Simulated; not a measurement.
# I2O4Ca2Rb2, r2SCAN with spin-orbit coupling: a self-consistent calculation at fixed positions

Program: an electronic-structure code (development build), plane waves with its own PAW datasets. The cell is a known structure type with other elements put in, at an estimated volume. It was generated, and needn't be a real material.

## Input

Lengths are in Å, energies in eV and positions fractional. Keys for the starting density, mixing and convergence are left out.

```yaml
crystal:
  lattice:
    - [5.908264, 0.0, 0.0]
    - [2.954132, -6.808644, 0.0]
    - [0.0, 0.0, -5.771431]
  atoms:
    - { symbol: I, position: [0.7445, 0.511, 0.75] }
    - { symbol: I, position: [0.2555, 0.489, 0.25] }
    - { symbol: O, position: [0.247, 0.0, 0.0] }
    - { symbol: O, position: [0.753, 0.0, 0.5] }
    - { symbol: O, position: [0.753, 0.0, 0.0] }
    - { symbol: O, position: [0.247, 0.0, 0.5] }
    - { symbol: Ca, position: [0.405, 0.19, 0.75] }
    - { symbol: Ca, position: [0.595, 0.81, 0.25] }
    - { symbol: Rb, position: [0.0739, 0.8522, 0.75] }
    - { symbol: Rb, position: [0.9261, 0.1478, 0.25] }
kpoints:
  mp_grid: { grid: [4, 3, 3], shift: [0.0, 0.5, 0.5] }
magnetization:
  noncollinear: true
  spin_orbit: true
scf:
  occupations: { method: fermi_dirac }
hamiltonian:
  pseudopotentials: { kind: paw_fr }
  xc: r2scan
basis:
  ecutwfc: 500
```

## Result

- Free energy: -27495.3137 eV per cell, -2749.5314 eV per atom (its zero depends on the PAW datasets)
- Energy extrapolated to zero smearing: -27495.1371 eV per cell
- Valence electrons: 96
- k-points at the start of the run: 14
- Spin: spinor wavefunctions, with every site's spin moment under 0.01 μB

Electrons near each atom are the smooth valence density's integral over a sphere (radii in Å: I 1.40, O 0.95, Ca 1.40, Rb 1.40). The spheres may overlap, only waves up to 11 Å⁻¹ are summed, and the values aren't ionic charges.

| Atom | Electrons |
|---|---|
| I 1 | 15.09 |
| I 2 | 15.09 |
| O 3 | 5.50 |
| O 4 | 5.50 |
| O 5 | 5.50 |
| O 6 | 5.50 |
| Ca 7 | 8.37 |
| Ca 8 | 8.37 |
| Rb 9 | 7.73 |
| Rb 10 | 7.73 |

Long-wave Fourier components of the smooth valence density, as its integral over the cell times exp(-iG·r), in electrons:

| h k l | d, Å | Re | Im |
|---|---|---|---|
| 0 1 0 | 6.809 | 8.26 | 0.00 |
| 1 0 0 | 5.420 | -1.36 | 0.00 |
| 1 1 0 | 5.420 | -1.36 | 0.00 |
| 0 1 1 | 4.403 | 1.78 | 0.00 |
| 0 1 -1 | 4.403 | -1.78 | 0.00 |
| 1 0 1 | 3.951 | -12.2 | 0.00 |
| 1 0 -1 | 3.951 | 12.2 | 0.00 |
| 1 1 1 | 3.951 | 12.2 | 0.00 |
| 1 1 -1 | 3.951 | -12.2 | 0.00 |
| 1 2 0 | 3.599 | 7.18 | 0.00 |
| 1 -1 0 | 3.599 | 7.18 | 0.00 |
| 0 2 0 | 3.404 | 29.7 | 0.00 |
| 1 2 1 | 3.054 | -40.0 | 0.00 |
| 1 2 -1 | 3.054 | 40.0 | 0.00 |

A later search on this cell and these settings reached a state 168 meV per atom lower, so the state above isn't the ground state.
